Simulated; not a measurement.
# RbF3Cu, PBE0: a self-consistent calculation at fixed positions

Program: an electronic-structure code (development build), plane waves with its own PAW datasets. The cell is a known structure type with other elements put in, at an estimated volume. It was generated, and needn't be a real material.

## Input

Lengths are in Å, energies in eV and positions fractional. Keys for the starting density, mixing and convergence are left out.

```yaml
crystal:
  lattice:
    - [4.21177, 0.0, 0.0]
    - [0.0, 4.21177, 0.0]
    - [0.0, 0.0, 4.21177]
  atoms:
    - { symbol: Rb, position: [0.0, 0.0, 0.0] }
    - { symbol: F, position: [0.5, 0.5, 0.0] }
    - { symbol: F, position: [0.0, 0.5, 0.5] }
    - { symbol: F, position: [0.5, 0.0, 0.5] }
    - { symbol: Cu, position: [0.5, 0.5, 0.5], spin: 1.0 }
kpoints:
  mp_grid: { grid: [4, 4, 4], shift: [0, 0, 0] }
magnetization:
  spin_polarized: true
scf:
  occupations: { method: fermi_dirac }
hamiltonian:
  pseudopotentials: { kind: paw }
  xc: pbe0
basis:
  ecutwfc: 420
```

## Result

- Free energy: -12321.0655 eV per cell, -2464.2131 eV per atom (its zero depends on the PAW datasets)
- Energy extrapolated to zero smearing: -12321.0655 eV per cell
- Valence electrons: 49
- k-points at the start of the run: 10
- Spin: collinear
- Total spin moment of the cell: about 1.0 μB

Electrons near each atom are the smooth valence density's integral over a sphere (radii in Å: Rb 1.40, F 0.96, Cu 1.40). The spheres may overlap, only waves up to 11 Å⁻¹ are summed, and the values aren't ionic charges. The spin moments are the program's own, from other spheres that don't overlap.

| Atom | Electrons | Spin moment, μB |
|---|---|---|
| Rb 1 | 7.50 | 0.00 |
| F 2 | 6.73 | 0.02 |
| F 3 | 6.73 | 0.02 |
| F 4 | 6.72 | 0.07 |
| Cu 5 | 18.20 | 0.88 |

Long-wave Fourier components of the smooth valence density, as its integral over the cell times exp(-iG·r), in electrons:

| h k l | d, Å | Re | Im |
|---|---|---|---|
| 0 0 1 | 4.212 | -16.5 | 0.00 |
| 0 1 0 | 4.212 | -16.6 | 0.00 |
| 1 0 0 | 4.212 | -16.5 | 0.00 |
| 0 1 1 | 2.978 | 12.9 | 0.00 |
| 0 1 -1 | 2.978 | 12.9 | 0.00 |
| 1 0 1 | 2.978 | 12.8 | 0.00 |
| 1 0 -1 | 2.978 | 12.8 | 0.00 |
| 1 1 0 | 2.978 | 12.9 | 0.00 |
| 1 -1 0 | 2.978 | 12.9 | 0.00 |
| 1 1 1 | 2.432 | 4.51 | 0.00 |
| 1 1 -1 | 2.432 | 4.51 | 0.00 |
| 1 -1 1 | 2.432 | 4.51 | 0.00 |
| 1 -1 -1 | 2.432 | 4.51 | 0.00 |
| 0 0 2 | 2.106 | 26.6 | 0.00 |

A later search on this cell and these settings reached a state 14 meV per atom lower, so the state above isn't the ground state.
